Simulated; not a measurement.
# Sr2H2Pd2, r2SCAN: a self-consistent calculation at fixed positions

Program: an electronic-structure code (development build), plane waves with its own PAW datasets. The cell is a known structure type with other elements put in, at an estimated volume. It was generated, and needn't be a real material.

## Input

Lengths are in Å, energies in eV and positions fractional. Keys for the starting density, mixing and convergence are left out.

```yaml
crystal:
  lattice:
    - [3.84044185, 0.0, 0.0]
    - [0.0, 3.84044185, 0.0]
    - [0.0, 0.0, 7.42432724]
  atoms:
    - { symbol: Sr, position: [0.0, 0.5, 0.2] }
    - { symbol: Sr, position: [0.5, 0.0, 0.8] }
    - { symbol: H, position: [0.0, 0.0, 0.0] }
    - { symbol: H, position: [0.5, 0.5, 0.0] }
    - { symbol: Pd, position: [0.0, 0.5, 0.7] }
    - { symbol: Pd, position: [0.5, 0.0, 0.3] }
kpoints:
  mp_grid: { grid: [5, 5, 3], shift: [0.0, 0.0, 0.5] }
magnetization:
  spin_polarized: false
scf:
  occupations: { method: fermi_dirac }
  lower_state_search: "off"
hamiltonian:
  pseudopotentials: { kind: paw }
  xc: r2scan
basis:
  ecutwfc: 500
```

## Result

- Free energy: -21113.4106 eV per cell, -3518.9018 eV per atom (its zero depends on the PAW datasets)
- Energy extrapolated to zero smearing: -21113.3652 eV per cell
- Valence electrons: 58
- k-points at the start of the run: 12
- Spin: not polarised

Electrons near each atom are the smooth valence density's integral over a sphere (radii in Å: Sr 1.40, H 0.66, Pd 1.40). The spheres may overlap, only waves up to 11 Å⁻¹ are summed, and the values aren't ionic charges.

| Atom | Electrons |
|---|---|
| Sr 1 | 8.21 |
| Sr 2 | 8.21 |
| H 3 | 0.66 |
| H 4 | 0.66 |
| Pd 5 | 17.26 |
| Pd 6 | 17.26 |

Long-wave Fourier components of the smooth valence density, as its integral over the cell times exp(-iG·r), in electrons:

| h k l | d, Å | Re | Im |
|---|---|---|---|
| 0 0 1 | 7.424 | -3.06 | 0.00 |
| 0 0 2 | 3.712 | -29.4 | 0.00 |
| 0 1 1 | 3.411 | 0.00 | -14.3 |
| 0 1 -1 | 3.411 | 0.00 | 14.3 |
| 1 0 1 | 3.411 | 0.00 | 14.3 |
| 1 0 -1 | 3.411 | 0.00 | -14.3 |
| 1 1 0 | 2.716 | -28.1 | 0.00 |
| 1 -1 0 | 2.716 | -28.1 | 0.00 |
| 0 1 2 | 2.669 | 0.00 | 17.2 |
| 0 1 -2 | 2.669 | 0.00 | -17.2 |
| 1 0 2 | 2.669 | 0.00 | -17.2 |
| 1 0 -2 | 2.669 | 0.00 | 17.2 |
| 1 1 1 | 2.550 | 5.31 | 0.00 |
| 1 1 -1 | 2.550 | 5.31 | 0.00 |

This state isn't known to be the ground state.
